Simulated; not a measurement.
# Zn2F4N, r2SCAN: a self-consistent calculation at fixed positions

Program: an electronic-structure code (development build), plane waves with its own PAW datasets. The cell is a crystal's, with a point defect. It was generated, and needn't be a real material.

## Input

Lengths are in Å, energies in eV and positions fractional. Keys for the starting density, mixing and convergence are left out.

```yaml
crystal:
  lattice:
    - [-2.606018, 5.279085, 2.664158]
    - [2.685031, 0.02412, 2.694931]
    - [2.661019, 2.642976, 0.048133]
  atoms:
    - { symbol: Zn, position: [0.004559, 0.025901, 0.973814] }
    - { symbol: Zn, position: [0.504838, 0.500715, 0.983725] }
    - { symbol: F, position: [0.127601, 0.37209, 0.24919] }
    - { symbol: F, position: [0.635906, 0.87001, 0.251713] }
    - { symbol: F, position: [0.374597, 0.101743, 0.753158] }
    - { symbol: F, position: [0.882151, 0.617753, 0.746083] }
    - { symbol: "N", position: [0.262381, 0.912127, 0.508899] }
kpoints:
  mp_grid: { grid: [3, 6, 6], shift: [0.5, 0.5, 0.0] }
magnetization:
  spin_polarized: false
scf:
  occupations: { method: fermi_dirac }
  lower_state_search: "off"
hamiltonian:
  pseudopotentials: { kind: paw }
  xc: r2scan
total_charge: 1
basis:
  ecutwfc: 500
```

## Result

- Free energy: -10275.6168 eV per cell, -1467.9453 eV per atom (its zero depends on the PAW datasets)
- Energy extrapolated to zero smearing: -10275.6073 eV per cell
- Valence electrons: 56
- k-points at the start of the run: 54
- Spin: not polarised

Electrons near each atom are the smooth valence density's integral over a sphere (radii in Å: Zn 1.40, F 0.96, N 1.02). The spheres may overlap, only waves up to 11 Å⁻¹ are summed, and the values aren't ionic charges.

| Atom | Electrons |
|---|---|
| Zn 1 | 10.84 |
| Zn 2 | 10.79 |
| F 3 | 6.60 |
| F 4 | 6.64 |
| F 5 | 6.62 |
| F 6 | 6.64 |
| N 7 | 4.24 |

Long-wave Fourier components of the smooth valence density, as its integral over the cell times exp(-iG·r), in electrons:

| h k l | d, Å | Re | Im |
|---|---|---|---|
| 1 0 0 | 6.085 | 0.17 | -4.15 |
| 0 1 1 | 3.228 | -3.14 | -2.41 |
| 0 1 0 | 3.215 | 2.95 | 1.01 |
| 1 0 1 | 3.171 | 0.62 | 3.68 |
| 1 1 1 | 3.103 | 16.6 | 3.38 |
| 1 -1 0 | 3.066 | 14.3 | -1.63 |
| 2 0 0 | 3.043 | 13.2 | -0.49 |
| 0 0 1 | 3.030 | 13.5 | 2.37 |
| 1 1 0 | 2.662 | -3.45 | -4.73 |
| 1 -1 -1 | 2.653 | -3.05 | 2.88 |
| 2 0 1 | 2.635 | -1.73 | 1.88 |
| 2 1 1 | 2.457 | 1.65 | -0.07 |
| 2 -1 0 | 2.425 | -2.28 | 3.21 |
| 1 0 -1 | 2.408 | -0.45 | 1.37 |

This state isn't known to be the ground state.
